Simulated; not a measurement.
# Sm2Cs2Se6Zn2, PBE: a self-consistent calculation at fixed positions

Program: an electronic-structure code (development build), plane waves with its own PAW datasets. The cell matches entry 4317670 of the Crystallography Open Database, at 1.027 times its volume per atom.

## Input

Lengths are in Å, energies in eV and positions fractional. Keys for the starting density, mixing and convergence are left out.

```yaml
crystal:
  lattice:
    - [4.231276, 0.0, 0.0]
    - [2.115638, -7.947454, 0.0]
    - [0.0, 0.0, -11.20201]
  atoms:
    - { symbol: Sm, position: [0.0, 0.0, 0.0] }
    - { symbol: Sm, position: [0.0, 0.0, 0.5] }
    - { symbol: Cs, position: [0.74053, 0.51894, 0.75] }
    - { symbol: Cs, position: [0.25947, 0.48106, 0.25] }
    - { symbol: Se, position: [0.37981, 0.24038, 0.93795] }
    - { symbol: Se, position: [0.62019, 0.75962, 0.43795] }
    - { symbol: Se, position: [0.62019, 0.75962, 0.06205] }
    - { symbol: Se, position: [0.37981, 0.24038, 0.56205] }
    - { symbol: Se, position: [0.05473, 0.89054, 0.75] }
    - { symbol: Se, position: [0.94527, 0.10946, 0.25] }
    - { symbol: Zn, position: [0.45985, 0.0803, 0.75] }
    - { symbol: Zn, position: [0.54015, 0.9197, 0.25] }
kpoints:
  mp_grid: { grid: [5, 3, 2], shift: [0.0, 0.0, 0.0] }
magnetization:
  spin_polarized: false
scf:
  occupations: { method: fermi_dirac }
  lower_state_search: "off"
hamiltonian:
  pseudopotentials: { kind: paw }
  xc: pbe
basis:
  ecutwfc: 420
```

## Result

- Free energy: -67290.7732 eV per cell, -5607.5644 eV per atom (its zero depends on the PAW datasets)
- Energy extrapolated to zero smearing: -67289.9625 eV per cell
- Valence electrons: 170
- k-points at the start of the run: 16
- Spin: not polarised

Electrons near each atom are the smooth valence density's integral over a sphere (radii in Å: Sm 1.40, Cs 1.40, Se 1.40, Zn 1.40). The spheres may overlap, only waves up to 11 Å⁻¹ are summed, and the values aren't ionic charges.

| Atom | Electrons |
|---|---|
| Sm 1 | 13.64 |
| Sm 2 | 13.64 |
| Cs 3 | 6.70 |
| Cs 4 | 6.70 |
| Se 5 | 15.08 |
| Se 6 | 15.08 |
| Se 7 | 15.08 |
| Se 8 | 15.08 |
| Se 9 | 15.11 |
| Se 10 | 15.11 |
| Zn 11 | 11.28 |
| Zn 12 | 11.28 |

Long-wave Fourier components of the smooth valence density, as its integral over the cell times exp(-iG·r), in electrons:

| h k l | d, Å | Re | Im |
|---|---|---|---|
| 0 1 0 | 7.947 | 60.4 | 0.00 |
| 0 1 1 | 6.482 | 12.6 | 0.00 |
| 0 1 -1 | 6.482 | -12.6 | 0.00 |
| 0 0 2 | 5.601 | 4.22 | 0.00 |
| 0 1 2 | 4.578 | -1.80 | 0.00 |
| 0 1 -2 | 4.578 | -1.80 | 0.00 |
| 1 0 0 | 4.089 | -10.6 | 0.00 |
| 1 1 0 | 4.089 | -10.6 | 0.00 |
| 0 2 0 | 3.974 | -4.90 | 0.00 |
| 1 0 1 | 3.841 | 17.3 | 0.00 |
| 1 0 -1 | 3.841 | -17.3 | 0.00 |
| 1 1 1 | 3.841 | -17.3 | 0.00 |
| 1 1 -1 | 3.841 | 17.3 | 0.00 |
| 0 2 1 | 3.745 | -4.23 | 0.00 |

This state isn't known to be the ground state.
